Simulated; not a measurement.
# SmAl3, PBE: a self-consistent calculation at fixed positions

Program: an electronic-structure code (development build), plane waves with its own PAW datasets. The cell is a known structure type with other elements put in, then strained and with its atoms displaced. It was generated, and needn't be a real material.

## Input

Lengths are in Å, energies in eV and positions fractional. Keys for the starting density, mixing and convergence are left out.

```yaml
crystal:
  lattice:
    - [4.005558, -0.00053, 0.002417]
    - [-0.00053, 4.007194, 0.001809]
    - [0.002417, 0.001809, 3.99521]
  atoms:
    - { symbol: Sm, position: [0.013529, 0.978409, 0.008186] }
    - { symbol: Al, position: [0.963253, 0.474909, 0.532792] }
    - { symbol: Al, position: [0.534663, 0.96247, 0.564815] }
    - { symbol: Al, position: [0.534809, 0.486944, 0.94456] }
kpoints:
  mp_grid: { grid: [5, 5, 5], shift: [0.5, 0.5, 0.5] }
magnetization:
  spin_polarized: false
scf:
  occupations: { method: fermi_dirac }
  lower_state_search: "off"
hamiltonian:
  pseudopotentials: { kind: paw }
  xc: pbe
basis:
  ecutwfc: 420
```

## Result

- Free energy: -9852.4852 eV per cell, -2463.1213 eV per atom (its zero depends on the PAW datasets)
- Energy extrapolated to zero smearing: -9852.1868 eV per cell
- Valence electrons: 25
- k-points at the start of the run: 63
- Spin: not polarised

Electrons near each atom are the smooth valence density's integral over a sphere (radii in Å: Sm 1.40, Al 1.40). The spheres may overlap, only waves up to 11 Å⁻¹ are summed, and the values aren't ionic charges.

| Atom | Electrons |
|---|---|
| Sm 1 | 14.22 |
| Al 2 | 2.50 |
| Al 3 | 2.54 |
| Al 4 | 2.55 |

Long-wave Fourier components of the smooth valence density, as its integral over the cell times exp(-iG·r), in electrons:

| h k l | d, Å | Re | Im |
|---|---|---|---|
| 0 1 0 | 4.007 | 9.73 | 1.51 |
| 1 0 0 | 4.006 | 9.84 | -0.06 |
| 0 0 1 | 3.995 | 9.88 | 0.69 |
| 1 -1 0 | 2.833 | 7.51 | -1.74 |
| 1 1 0 | 2.833 | 7.70 | 0.18 |
| 0 1 1 | 2.830 | 7.68 | 0.58 |
| 1 0 1 | 2.830 | 7.49 | -1.40 |
| 0 1 -1 | 2.828 | 7.61 | 1.50 |
| 1 0 -1 | 2.827 | 7.79 | -0.14 |
| 1 1 1 | 2.312 | 6.28 | -0.03 |
| 1 -1 1 | 2.311 | 6.01 | -1.70 |
| 1 -1 -1 | 2.311 | 6.15 | -1.04 |
| 1 1 -1 | 2.309 | 6.18 | 0.64 |
| 0 2 0 | 2.004 | 4.43 | 1.22 |

This state isn't known to be the ground state.
